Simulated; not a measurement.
# Ge2Ce2Rh2, PBEsol: a self-consistent calculation at fixed positions

Program: an electronic-structure code (development build), plane waves with its own PAW datasets. The cell is a known structure type with other elements put in, at an estimated volume. It was generated, and needn't be a real material.

## Input

Lengths are in Å, energies in eV and positions fractional. Keys for the starting density, mixing and convergence are left out.

```yaml
crystal:
  lattice:
    - [4.22786565, 0.0, 0.0]
    - [0.0, 4.22786565, 0.0]
    - [0.0, 0.0, 6.92900132]
  atoms:
    - { symbol: Ge, position: [0.0, 0.5, 0.81] }
    - { symbol: Ge, position: [0.5, 0.0, 0.19] }
    - { symbol: Ce, position: [0.0, 0.5, 0.31], spin: 1, spin_axis: [0.44721, 0.0, 0.89443] }
    - { symbol: Ce, position: [0.5, 0.0, 0.69], spin: 1, spin_axis: [0.44721, 0.0, -0.89443] }
    - { symbol: Rh, position: [0.0, 0.0, 0.0], spin: 1, spin_axis: [0.44721, 0.0, 0.89443] }
    - { symbol: Rh, position: [0.5, 0.5, 0.0], spin: 1, spin_axis: [0.44721, 0.0, -0.89443] }
kpoints:
  mp_grid: { grid: [4, 4, 3], shift: [0.0, 0.0, 0.0] }
magnetization:
  noncollinear: true
  spin_orbit: false
scf:
  occupations: { method: fermi_dirac, width: 0.1312 }
hamiltonian:
  pseudopotentials: { kind: paw }
  xc: pbesol
basis:
  ecutwfc: 420
```

## Result

- Free energy: -34158.9790 eV per cell, -5693.1632 eV per atom (its zero depends on the PAW datasets)
- Energy extrapolated to zero smearing: -34158.6147 eV per cell
- Valence electrons: 86
- k-points at the start of the run: 18
- Spin: spinor wavefunctions
- Total spin moment of the cell: about (1.8, 0.0, 0.0) μB

Electrons near each atom are the smooth valence density's integral over a sphere (radii in Å: Ge 1.40, Ce 1.40, Rh 1.40). The spheres may overlap, only waves up to 11 Å⁻¹ are summed, and the values aren't ionic charges. The spin moments are the program's own, under a smooth weight round each atom that overlaps its neighbours', so an atom can show some of a neighbour's spin and they needn't add up to the total.

| Atom | Electrons | Spin moment (x, y, z), μB |
|---|---|---|
| Ge 1 | 13.31 | 0.00, 0.00, 0.00 |
| Ge 2 | 13.31 | 0.00, 0.00, 0.00 |
| Ce 3 | 9.43 | 0.65, 0.00, 0.00 |
| Ce 4 | 9.43 | 0.65, 0.00, 0.00 |
| Rh 5 | 16.58 | 0.01, 0.00, 0.00 |
| Rh 6 | 16.58 | 0.01, 0.00, 0.00 |

Long-wave Fourier components of the smooth valence density, as its integral over the cell times exp(-iG·r), in electrons:

| h k l | d, Å | Re | Im |
|---|---|---|---|
| 0 0 1 | 6.929 | 33.3 | 0.00 |
| 0 1 1 | 3.609 | 0.00 | -8.67 |
| 0 1 -1 | 3.609 | 0.00 | 8.67 |
| 1 0 1 | 3.609 | 0.00 | 8.67 |
| 1 0 -1 | 3.609 | 0.00 | -8.67 |
| 1 1 0 | 2.990 | -6.95 | 0.00 |
| 1 -1 0 | 2.990 | -6.95 | 0.00 |
| 1 1 1 | 2.745 | 15.9 | 0.00 |
| 1 1 -1 | 2.745 | 15.9 | 0.00 |
| 1 -1 1 | 2.745 | 15.9 | 0.00 |
| 1 -1 -1 | 2.745 | 15.9 | 0.00 |
| 0 1 2 | 2.680 | 0.00 | -17.3 |
| 0 1 -2 | 2.680 | 0.00 | 17.3 |
| 1 0 2 | 2.680 | 0.00 | 17.3 |

This state isn't known to be the ground state. An open f shell has many self-consistent states, and a run often ends in a higher one.
